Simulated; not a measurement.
# Nb2H4Fe6Rh2, PBE: a self-consistent calculation at fixed positions

Program: an electronic-structure code (development build), plane waves with its own PAW datasets. The cell is a stack of two films. It was generated, and needn't be a real material.

## Input

Lengths are in Å, energies in eV and positions fractional. Keys for the starting density, mixing and convergence are left out.

```yaml
crystal:
  lattice:
    - [3.513537, -0.012486, -0.00449]
    - [-0.012486, 3.556764, 0.028152]
    - [-0.017194, 0.107805, 13.442839]
  atoms:
    - { symbol: Nb, position: [0.776105, 0.922088, 0.089546] }
    - { symbol: Nb, position: [0.394999, 0.454658, 0.263196] }
    - { symbol: H, position: [0.291996, 0.933268, 0.039555] }
    - { symbol: H, position: [0.831241, 0.497391, 0.180516] }
    - { symbol: H, position: [0.880246, 0.44743, 0.017388] }
    - { symbol: H, position: [0.384786, 0.974908, 0.173385] }
    - { symbol: Fe, position: [0.667589, 0.313626, 0.386768] }
    - { symbol: Fe, position: [0.698834, 0.282913, 0.700353] }
    - { symbol: Fe, position: [0.732432, 0.778317, 0.554962] }
    - { symbol: Fe, position: [0.729197, 0.795504, 0.886306] }
    - { symbol: Fe, position: [0.263462, 0.751189, 0.389594] }
    - { symbol: Fe, position: [0.23145, 0.800434, 0.710723] }
    - { symbol: Rh, position: [0.18809, 0.189393, 0.537647] }
    - { symbol: Rh, position: [0.19844, 0.326535, 0.868826] }
kpoints:
  mp_grid: { grid: [5, 5, 2], shift: [0.5, 0.5, 0.0] }
magnetization:
  spin_polarized: false
scf:
  occupations: { method: fermi_dirac }
  lower_state_search: "off"
hamiltonian:
  pseudopotentials: { kind: paw }
  xc: pbe
basis:
  ecutwfc: 420
```

## Result

- Free energy: -48848.3545 eV per cell, -3489.1682 eV per atom (its zero depends on the PAW datasets)
- Energy extrapolated to zero smearing: -48847.9659 eV per cell
- Valence electrons: 160
- k-points at the start of the run: 26
- Spin: not polarised

Electrons near each atom are the smooth valence density's integral over a sphere (radii in Å: Nb 1.40, H 0.66, Fe 1.40, Rh 1.40). The spheres may overlap, only waves up to 11 Å⁻¹ are summed, and the values aren't ionic charges.

| Atom | Electrons |
|---|---|
| Nb 1 | 11.34 |
| Nb 2 | 12.20 |
| H 3 | 0.70 |
| H 4 | 0.71 |
| H 5 | 0.63 |
| H 6 | 0.72 |
| Fe 7 | 16.72 |
| Fe 8 | 15.60 |
| Fe 9 | 15.97 |
| Fe 10 | 15.62 |
| Fe 11 | 16.49 |
| Fe 12 | 15.61 |
| Rh 13 | 16.45 |
| Rh 14 | 16.16 |

Long-wave Fourier components of the smooth valence density, as its integral over the cell times exp(-iG·r), in electrons:

| h k l | d, Å | Re | Im |
|---|---|---|---|
| 0 0 1 | 13.441 | -28.0 | 20.3 |
| 0 0 2 | 6.721 | 0.17 | 16.8 |
| 0 0 3 | 4.481 | -0.12 | -1.75 |
| 0 1 0 | 3.556 | 0.42 | 4.65 |
| 1 0 0 | 3.514 | -9.29 | 2.84 |
| 0 1 1 | 3.452 | 1.40 | 12.7 |
| 0 1 -1 | 3.425 | 3.36 | -3.75 |
| 1 0 -1 | 3.401 | 8.37 | -2.21 |
| 1 0 1 | 3.397 | 4.24 | 18.4 |
| 0 0 4 | 3.360 | -23.4 | 1.62 |
| 0 1 2 | 3.164 | 16.4 | -11.4 |
| 0 1 -2 | 3.123 | 11.0 | 22.3 |
| 1 0 -2 | 3.117 | -1.48 | 16.0 |
| 1 0 2 | 3.111 | 20.4 | 3.75 |

This state isn't known to be the ground state.
